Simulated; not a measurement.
# Gd2CoO5Ba, PBE: a self-consistent calculation at fixed positions

Program: an electronic-structure code (development build), plane waves with its own PAW datasets. The cell is a known structure type with other elements put in, at an estimated volume. It was generated, and needn't be a real material.

## Input

Lengths are in Å, energies in eV and positions fractional. Keys for the starting density, mixing and convergence are left out.

```yaml
crystal:
  lattice:
    - [0.0, 5.8956003, 0.0]
    - [3.82404199, 0.0, 0.0]
    - [1.9120215, 2.94779965, -5.80492649]
  atoms:
    - { symbol: Gd, position: [0.2028, 0.2028, 0.5944], spin: 7.0 }
    - { symbol: Gd, position: [0.7972, 0.7972, 0.4056], spin: -7.0 }
    - { symbol: Co, position: [0.0, 0.5, 0.0], spin: 3.0 }
    - { symbol: O, position: [0.3876, 0.6469, 0.7062] }
    - { symbol: O, position: [0.9062, 0.6469, 0.7062] }
    - { symbol: O, position: [0.6124, 0.3531, 0.2938] }
    - { symbol: O, position: [0.0938, 0.3531, 0.2938] }
    - { symbol: O, position: [0.0, 0.0, 0.0] }
    - { symbol: Ba, position: [0.5, 0.0, 0.0] }
kpoints:
  mp_grid: { grid: [4, 5, 3], shift: [0.5, 0.5, 0.0] }
magnetization:
  spin_polarized: true
scf:
  occupations: { method: fermi_dirac }
hamiltonian:
  pseudopotentials: { kind: paw }
  xc: pbe
basis:
  ecutwfc: 420
```

## Result

- Free energy: -32588.8528 eV per cell, -3620.9836 eV per atom (its zero depends on the PAW datasets)
- Energy extrapolated to zero smearing: -32588.8198 eV per cell
- Valence electrons: 93
- k-points at the start of the run: 30
- Spin: collinear
- Total spin moment of the cell: about 2.5 μB

Electrons near each atom are the smooth valence density's integral over a sphere (radii in Å: Gd 1.40, Co 1.39, O 0.95, Ba 1.40). The spheres may overlap, only waves up to 11 Å⁻¹ are summed, and the values aren't ionic charges. The spin moments are the program's own, from other spheres that don't overlap.

| Atom | Electrons | Spin moment, μB |
|---|---|---|
| Gd 1 | 15.81 | 6.79 |
| Gd 2 | 15.81 | -6.78 |
| Co 3 | 16.87 | 2.07 |
| O 4 | 5.64 | 0.05 |
| O 5 | 5.64 | 0.05 |
| O 6 | 5.64 | 0.05 |
| O 7 | 5.64 | 0.05 |
| O 8 | 5.75 | 0.12 |
| Ba 9 | 7.36 | 0.00 |

Long-wave Fourier components of the smooth valence density, as its integral over the cell times exp(-iG·r), in electrons:

| h k l | d, Å | Re | Im |
|---|---|---|---|
| 0 0 1 | 5.805 | -2.87 | 0.00 |
| 1 0 0 | 5.257 | 23.3 | 0.00 |
| 1 0 1 | 5.257 | 23.3 | 0.00 |
| 0 1 0 | 3.632 | -9.13 | 0.00 |
| 0 1 1 | 3.632 | -9.13 | 0.00 |
| 1 0 2 | 3.235 | -4.59 | 0.00 |
| 1 0 -1 | 3.235 | -4.59 | 0.00 |
| 1 1 1 | 3.208 | 9.06 | 0.00 |
| 1 -1 0 | 3.208 | 9.06 | 0.00 |
| 2 0 1 | 2.948 | 22.8 | 0.00 |
| 0 0 2 | 2.902 | 12.4 | 0.00 |
| 1 1 0 | 2.808 | -26.9 | 0.00 |
| 1 -1 1 | 2.808 | -26.9 | 0.00 |
| 1 1 2 | 2.808 | -26.9 | 0.00 |

This state isn't known to be the ground state.
